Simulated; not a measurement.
# Rh6P2S8, PBE: a self-consistent calculation at fixed positions

Program: an electronic-structure code (development build), plane waves with its own PAW datasets. The cell is disordered. It was generated, and needn't be a real material.

## Input

Lengths are in Å, energies in eV and positions fractional. Keys for the starting density, mixing and convergence are left out.

```yaml
crystal:
  lattice:
    - [5.683042, -0.775289, 0.064753]
    - [-0.540837, 8.078827, -0.699703]
    - [-0.352283, 0.837483, 6.795021]
  atoms:
    - { symbol: Rh, position: [0.837692, 0.733904, 0.735638] }
    - { symbol: Rh, position: [0.82212, 0.078555, 0.234564] }
    - { symbol: Rh, position: [0.198386, 0.374147, 0.907301] }
    - { symbol: Rh, position: [0.30787, 0.067814, 0.131049] }
    - { symbol: Rh, position: [0.910596, 0.355621, 0.525971] }
    - { symbol: Rh, position: [0.682049, 0.303643, 0.920778] }
    - { symbol: P, position: [0.446125, 0.809578, 0.346107] }
    - { symbol: P, position: [0.869131, 0.688269, 0.340348] }
    - { symbol: S, position: [0.093395, 0.054526, 0.765702] }
    - { symbol: S, position: [0.34248, 0.431651, 0.287129] }
    - { symbol: S, position: [0.398014, 0.181606, 0.50318] }
    - { symbol: S, position: [0.230935, 0.651467, 0.621736] }
    - { symbol: S, position: [0.685186, 0.00755, 0.604795] }
    - { symbol: S, position: [0.112321, 0.662922, 0.05509] }
    - { symbol: S, position: [0.512376, 0.468774, 0.618228] }
    - { symbol: S, position: [0.584033, 0.616706, 0.047804] }
kpoints:
  mp_grid: { grid: [3, 3, 3], shift: [0.0, 0.5, 0.0] }
magnetization:
  spin_polarized: false
scf:
  occupations: { method: fermi_dirac }
  lower_state_search: "off"
hamiltonian:
  pseudopotentials: { kind: paw }
  xc: pbe
basis:
  ecutwfc: 420
```

## Result

- Free energy: -47132.3435 eV per cell, -2945.7715 eV per atom (its zero depends on the PAW datasets)
- Energy extrapolated to zero smearing: -47132.0175 eV per cell
- Valence electrons: 160
- k-points at the start of the run: 14
- Spin: not polarised

Electrons near each atom are the smooth valence density's integral over a sphere (radii in Å: Rh 1.40, P 1.39, S 1.32). The spheres may overlap, only waves up to 11 Å⁻¹ are summed, and the values aren't ionic charges.

| Atom | Electrons |
|---|---|
| Rh 1 | 15.91 |
| Rh 2 | 15.76 |
| Rh 3 | 15.87 |
| Rh 4 | 15.79 |
| Rh 5 | 15.77 |
| Rh 6 | 15.78 |
| P 7 | 4.11 |
| P 8 | 4.07 |
| S 9 | 5.05 |
| S 10 | 5.12 |
| S 11 | 5.10 |
| S 12 | 5.16 |
| S 13 | 5.13 |
| S 14 | 5.05 |
| S 15 | 5.24 |
| S 16 | 5.10 |

Long-wave Fourier components of the smooth valence density, as its integral over the cell times exp(-iG·r), in electrons:

| h k l | d, Å | Re | Im |
|---|---|---|---|
| 0 1 0 | 7.957 | -6.66 | -26.6 |
| 0 0 1 | 6.842 | 9.87 | 7.30 |
| 1 0 0 | 5.612 | 10.2 | 10.8 |
| 0 1 1 | 5.263 | -3.94 | -34.8 |
| 0 1 -1 | 5.115 | 8.05 | 14.9 |
| 1 -1 0 | 5.089 | 0.95 | -0.11 |
| 1 0 -1 | 4.448 | 0.54 | -22.9 |
| 1 0 1 | 4.238 | -16.4 | -4.99 |
| 1 -1 -1 | 4.213 | 0.47 | -17.3 |
| 1 1 0 | 4.208 | -6.79 | 5.43 |
| 0 2 0 | 3.979 | -6.83 | -1.20 |
| 1 -1 1 | 3.965 | 16.6 | -2.43 |
| 1 1 -1 | 3.619 | 6.10 | 14.6 |
| 1 -2 0 | 3.603 | -6.40 | -22.4 |

This state isn't known to be the ground state.
